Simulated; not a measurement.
# O8Mn2W2, PBE +U: a self-consistent calculation at fixed positions

Program: an electronic-structure code (development build), plane waves with its own PAW datasets. The cell is strained, with displaced atoms. It was generated, and needn't be a real material.

## Input

Lengths are in Å, energies in eV and positions fractional. Keys for the starting density, mixing and convergence are left out.

```yaml
crystal:
  lattice:
    - [4.805733, -0.028106, 0.021273]
    - [-0.033587, 6.018685, 0.046708]
    - [0.098037, 0.039852, 5.119335]
  atoms:
    - { symbol: O, position: [0.252599, 0.407415, 0.137941] }
    - { symbol: O, position: [0.739779, 0.390552, 0.363092] }
    - { symbol: O, position: [0.714687, 0.609586, 0.858703] }
    - { symbol: O, position: [0.251311, 0.630307, 0.609969] }
    - { symbol: O, position: [0.189929, 0.110775, 0.571841] }
    - { symbol: O, position: [0.773172, 0.09041, 0.922677] }
    - { symbol: O, position: [0.809783, 0.917699, 0.417577] }
    - { symbol: O, position: [0.216679, 0.934286, 0.044493] }
    - { symbol: Mn, position: [0.477094, 0.685482, 0.273654], spin: 4.5 }
    - { symbol: Mn, position: [0.506624, 0.345319, 0.707523], spin: -4.5 }
    - { symbol: W, position: [0.981671, 0.155854, 0.237972], spin: 1.0 }
    - { symbol: W, position: [0.994288, 0.82179, 0.726038], spin: -1.0 }
kpoints:
  mp_grid: { grid: [4, 3, 4], shift: [0.5, 0.0, 0.0] }
magnetization:
  spin_polarized: true
scf:
  occupations: { method: fermi_dirac }
hamiltonian:
  pseudopotentials: { kind: paw }
  xc: pbe
  hubbard:
    projectors: all-electron-ortho-atomic
    sites: [{ species: Mn, l: d, u_eff: 5.53 }]
basis:
  ecutwfc: 420
```

## Result

- Free energy: -33106.0195 eV per cell, -2758.8350 eV per atom (its zero depends on the PAW datasets)
- Energy extrapolated to zero smearing: -33106.0192 eV per cell
- Valence electrons: 106
- k-points at the start of the run: 24
- Spin: collinear
- Total spin moment of the cell: about 0.0 μB

Electrons near each atom are the smooth valence density's integral over a sphere (radii in Å: O 0.95, Mn 1.40, W 1.40). The spheres may overlap, only waves up to 11 Å⁻¹ are summed, and the values aren't ionic charges. The spin moments are the program's own, from other spheres that don't overlap.

| Atom | Electrons | Spin moment, μB |
|---|---|---|
| O 1 | 5.61 | 0.00 |
| O 2 | 5.69 | 0.01 |
| O 3 | 5.66 | 0.02 |
| O 4 | 5.80 | -0.01 |
| O 5 | 5.72 | 0.01 |
| O 6 | 5.70 | 0.01 |
| O 7 | 5.88 | 0.00 |
| O 8 | 5.70 | -0.01 |
| Mn 9 | 14.00 | 4.11 |
| Mn 10 | 14.05 | -4.11 |
| W 11 | 13.06 | -0.01 |
| W 12 | 13.05 | -0.01 |

Long-wave Fourier components of the smooth valence density, as its integral over the cell times exp(-iG·r), in electrons:

| h k l | d, Å | Re | Im |
|---|---|---|---|
| 0 1 0 | 6.018 | 0.35 | 1.29 |
| 0 0 1 | 5.118 | -6.29 | -0.31 |
| 1 0 0 | 4.804 | -0.26 | 0.14 |
| 0 1 1 | 3.929 | 2.55 | -2.66 |
| 0 1 -1 | 3.869 | 3.65 | 0.59 |
| 1 -1 0 | 3.776 | 22.6 | 2.22 |
| 1 1 0 | 3.733 | 27.9 | 0.11 |
| 1 0 1 | 3.545 | 0.46 | -0.07 |
| 1 0 -1 | 3.462 | 3.22 | 0.85 |
| 1 1 1 | 3.057 | -28.7 | -3.85 |
| 1 -1 1 | 3.051 | 27.4 | 4.68 |
| 1 -1 -1 | 3.026 | -33.4 | -0.93 |
| 0 2 0 | 3.009 | -6.66 | -0.52 |
| 1 1 -1 | 2.977 | 22.1 | -2.21 |

This state isn't known to be the ground state.
